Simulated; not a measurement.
# OCrOs3, PBE with spin-orbit coupling: a self-consistent calculation at fixed positions

Program: an electronic-structure code (development build), plane waves with its own PAW datasets. The cell is a known structure type with other elements put in, at an estimated volume. It was generated, and needn't be a real material.

## Input

Lengths are in Å, energies in eV and positions fractional. Keys for the starting density, mixing and convergence are left out.

```yaml
crystal:
  lattice:
    - [4.05742559, 0.0, 0.0]
    - [0.0, 4.05742559, 0.0]
    - [0.0, 0.0, 4.05742559]
  atoms:
    - { symbol: O, position: [0.5, 0.5, 0.5] }
    - { symbol: Cr, position: [0.0, 0.0, 0.0], spin: 3, spin_axis: [1.0, 0.0, 0.0] }
    - { symbol: Os, position: [0.0, 0.5, 0.5], spin: 2, spin_axis: [1.0, 0.0, 0.0] }
    - { symbol: Os, position: [0.5, 0.0, 0.5], spin: 2, spin_axis: [1.0, 0.0, 0.0] }
    - { symbol: Os, position: [0.5, 0.5, 0.0], spin: 2, spin_axis: [1.0, 0.0, 0.0] }
kpoints:
  mp_grid: { grid: [5, 5, 5], shift: [0.5, 0.5, 0.5] }
magnetization:
  noncollinear: true
  spin_orbit: true
scf:
  occupations: { method: fermi_dirac, width: 0.0384 }
hamiltonian:
  pseudopotentials: { kind: paw_fr }
  xc: pbe
basis:
  ecutwfc: 420
```

## Result

- Free energy: -38180.1939 eV per cell, -7636.0388 eV per atom (its zero depends on the PAW datasets)
- Energy extrapolated to zero smearing: -38180.1853 eV per cell
- Valence electrons: 68
- k-points at the start of the run: 18
- Spin: spinor wavefunctions
- Total spin moment of the cell: about (2.2, 0.0, 0.0) μB

Electrons near each atom are the smooth valence density's integral over a sphere (radii in Å: O 0.95, Cr 1.40, Os 1.40). The spheres may overlap, only waves up to 11 Å⁻¹ are summed, and the values aren't ionic charges. The spin moments are the program's own, under a smooth weight round each atom that overlaps its neighbours', so an atom can show some of a neighbour's spin and they needn't add up to the total.

| Atom | Electrons | Spin moment (x, y, z), μB |
|---|---|---|
| O 1 | 6.01 | -0.02, 0.00, 0.00 |
| Cr 2 | 13.26 | 2.45, 0.00, 0.00 |
| Os 3 | 15.04 | -0.15, 0.00, 0.00 |
| Os 4 | 15.04 | -0.15, 0.00, 0.00 |
| Os 5 | 15.04 | -0.15, 0.00, 0.00 |

Long-wave Fourier components of the smooth valence density, as its integral over the cell times exp(-iG·r), in electrons:

| h k l | d, Å | Re | Im |
|---|---|---|---|
| 0 0 1 | 4.057 | -5.23 | 0.00 |
| 0 1 0 | 4.057 | -5.23 | 0.00 |
| 1 0 0 | 4.057 | -5.23 | 0.00 |
| 0 1 1 | 2.869 | 4.41 | 0.00 |
| 0 1 -1 | 2.869 | 4.41 | 0.00 |
| 1 0 1 | 2.869 | 4.41 | 0.00 |
| 1 0 -1 | 2.869 | 4.41 | 0.00 |
| 1 1 0 | 2.869 | 4.41 | 0.00 |
| 1 -1 0 | 2.869 | 4.41 | 0.00 |
| 1 1 1 | 2.343 | 24.0 | 0.00 |
| 1 1 -1 | 2.343 | 24.0 | 0.00 |
| 1 -1 1 | 2.343 | 24.0 | 0.00 |
| 1 -1 -1 | 2.343 | 24.0 | 0.00 |
| 0 0 2 | 2.029 | 25.4 | 0.00 |

This state isn't known to be the ground state.
